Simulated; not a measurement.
# Be4B2, a composed functional: a self-consistent calculation at fixed positions

Program: an electronic-structure code (development build), plane waves with its own PAW datasets. The cell is strained, with displaced atoms. It was generated, and needn't be a real material.

## Input

Lengths are in Å, energies in eV and positions fractional. Keys for the starting density, mixing and convergence are left out.

```yaml
crystal:
  lattice:
    - [-4.659621, 2.640139, 2.332479]
    - [2.332971, 0.044469, 2.294333]
    - [2.29072, 2.475239, 0.08672]
  atoms:
    - { symbol: Be, position: [0.134097, 0.455742, 0.311805] }
    - { symbol: Be, position: [0.637037, 0.90265, 0.814051] }
    - { symbol: Be, position: [0.356331, 0.034645, 0.181236] }
    - { symbol: Be, position: [0.882578, 0.64351, 0.589641] }
    - { symbol: B, position: [0.005664, 0.966187, 0.002808] }
    - { symbol: B, position: [0.521804, 0.554127, 0.451516] }
kpoints:
  mp_grid: { grid: [2, 4, 4], shift: [0, 0, 0] }
magnetization:
  spin_polarized: false
scf:
  occupations: { method: fermi_dirac }
hamiltonian:
  pseudopotentials: { kind: paw }
  xc:
    exchange: hjs_pbesol
    correlation: pbesol
    exx: { coeff: 0.202, omega: 0.219 }
basis:
  ecutwfc: 420
```

## Result

The hybrid ran on the mesh above. Its free energy and density were then corrected to a 3×7×6 mesh, by adding the change that a PBEsol run showed between the two meshes.

- Free energy: -669.1167 eV per cell, -111.5195 eV per atom (its zero depends on the PAW datasets)
- Valence electrons: 14
- k-points at the start of the run: 20
- Spin: not polarised

Electrons near each atom are the smooth valence density's integral over a sphere (radii in Å: Be 1.31, B 1.15). The spheres may overlap, only waves up to 11 Å⁻¹ are summed, and the values aren't ionic charges.

| Atom | Electrons |
|---|---|
| Be 1 | 2.50 |
| Be 2 | 2.29 |
| Be 3 | 2.42 |
| Be 4 | 2.38 |
| B 5 | 3.01 |
| B 6 | 2.91 |

Long-wave Fourier components of the smooth valence density, as its integral over the cell times exp(-iG·r), in electrons:

| h k l | d, Å | Re | Im |
|---|---|---|---|
| 1 0 0 | 5.591 | 0.23 | 0.11 |
| 0 0 1 | 2.891 | -0.15 | -0.72 |
| 1 -1 -1 | 2.818 | 0.10 | -0.38 |
| 2 0 0 | 2.795 | 2.26 | -0.46 |
| 0 1 1 | 2.772 | 2.63 | 0.19 |
| 0 1 0 | 2.746 | 0.14 | 1.24 |
| 1 -1 0 | 2.704 | 1.76 | -0.08 |
| 1 0 -1 | 2.641 | 2.66 | -0.53 |
| 1 0 1 | 2.501 | 0.77 | -0.12 |
| 2 -1 -1 | 2.320 | 0.74 | -0.31 |
| 1 1 0 | 2.279 | 0.85 | -0.16 |
| 1 1 1 | 2.245 | 0.10 | 0.14 |
| 2 -1 0 | 2.210 | 0.03 | -0.24 |
| 2 0 -1 | 2.080 | -0.01 | 0.22 |

This state isn't known to be the ground state.
